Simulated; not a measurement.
# SrC2Ag4, Hartree-Fock: a self-consistent calculation at fixed positions

Program: an electronic-structure code (development build), plane waves with its own PAW datasets. The cell is a known structure type with other elements put in, at an estimated volume. It was generated, and needn't be a real material.

## Input

Lengths are in Å, energies in eV and positions fractional. Keys for the starting density, mixing and convergence are left out.

```yaml
crystal:
  lattice:
    - [2.104103, 3.644409, 0.0]
    - [-2.104103, 3.644409, 0.0]
    - [0.0, -2.429606, 7.827014]
  atoms:
    - { symbol: Sr, position: [0.0, 0.0, 0.0] }
    - { symbol: C, position: [0.2474, 0.2474, 0.7422] }
    - { symbol: C, position: [0.7526, 0.7526, 0.2578] }
    - { symbol: Ag, position: [0.1434, 0.1434, 0.4302] }
    - { symbol: Ag, position: [0.8566, 0.8566, 0.5698] }
    - { symbol: Ag, position: [0.4385, 0.4385, 0.3155] }
    - { symbol: Ag, position: [0.5615, 0.5615, 0.6845] }
kpoints:
  mp_grid: { grid: [3, 3, 2], shift: [0, 0, 0] }
magnetization:
  spin_polarized: false
scf:
  occupations: { method: cold, width: 0.0159 }
hamiltonian:
  pseudopotentials: { kind: paw }
  xc: hf
basis:
  ecutwfc: 420
```

## Result

The hybrid ran on the mesh above. Its free energy and density were then corrected to a 5×5×3 mesh, by adding the change that a PBE run showed between the two meshes.

- Free energy: -34114.9719 eV per cell, -4873.5674 eV per atom (its zero depends on the PAW datasets)
- Valence electrons: 94
- k-points at the start of the run: 8
- Spin: not polarised

Electrons near each atom are the smooth valence density's integral over a sphere (radii in Å: Sr 1.40, C 1.06, Ag 1.40). The spheres may overlap, only waves up to 11 Å⁻¹ are summed, and the values aren't ionic charges.

| Atom | Electrons |
|---|---|
| Sr 1 | 7.92 |
| C 2 | 3.27 |
| C 3 | 3.27 |
| Ag 4 | 18.37 |
| Ag 5 | 18.37 |
| Ag 6 | 18.32 |
| Ag 7 | 18.32 |

Long-wave Fourier components of the smooth valence density, as its integral over the cell times exp(-iG·r), in electrons:

| h k l | d, Å | Re | Im |
|---|---|---|---|
| 0 0 1 | 7.827 | -38.2 | 0.00 |
| 0 0 2 | 3.913 | -1.23 | 0.00 |
| 0 1 0 | 3.601 | -3.05 | 0.00 |
| 1 0 0 | 3.601 | -3.05 | 0.00 |
| 1 1 -1 | 3.601 | -3.05 | 0.00 |
| 0 1 -1 | 3.481 | 13.5 | 0.00 |
| 1 0 -1 | 3.481 | 13.5 | 0.00 |
| 1 1 0 | 3.481 | 13.4 | 0.00 |
| 0 1 1 | 3.096 | -13.1 | 0.00 |
| 1 0 1 | 3.096 | -13.1 | 0.00 |
| 1 1 -2 | 3.096 | -13.0 | 0.00 |
| 0 1 -2 | 2.879 | 8.22 | 0.00 |
| 1 0 -2 | 2.879 | 8.22 | 0.00 |
| 1 1 1 | 2.879 | 8.22 | 0.00 |

This state isn't known to be the ground state.
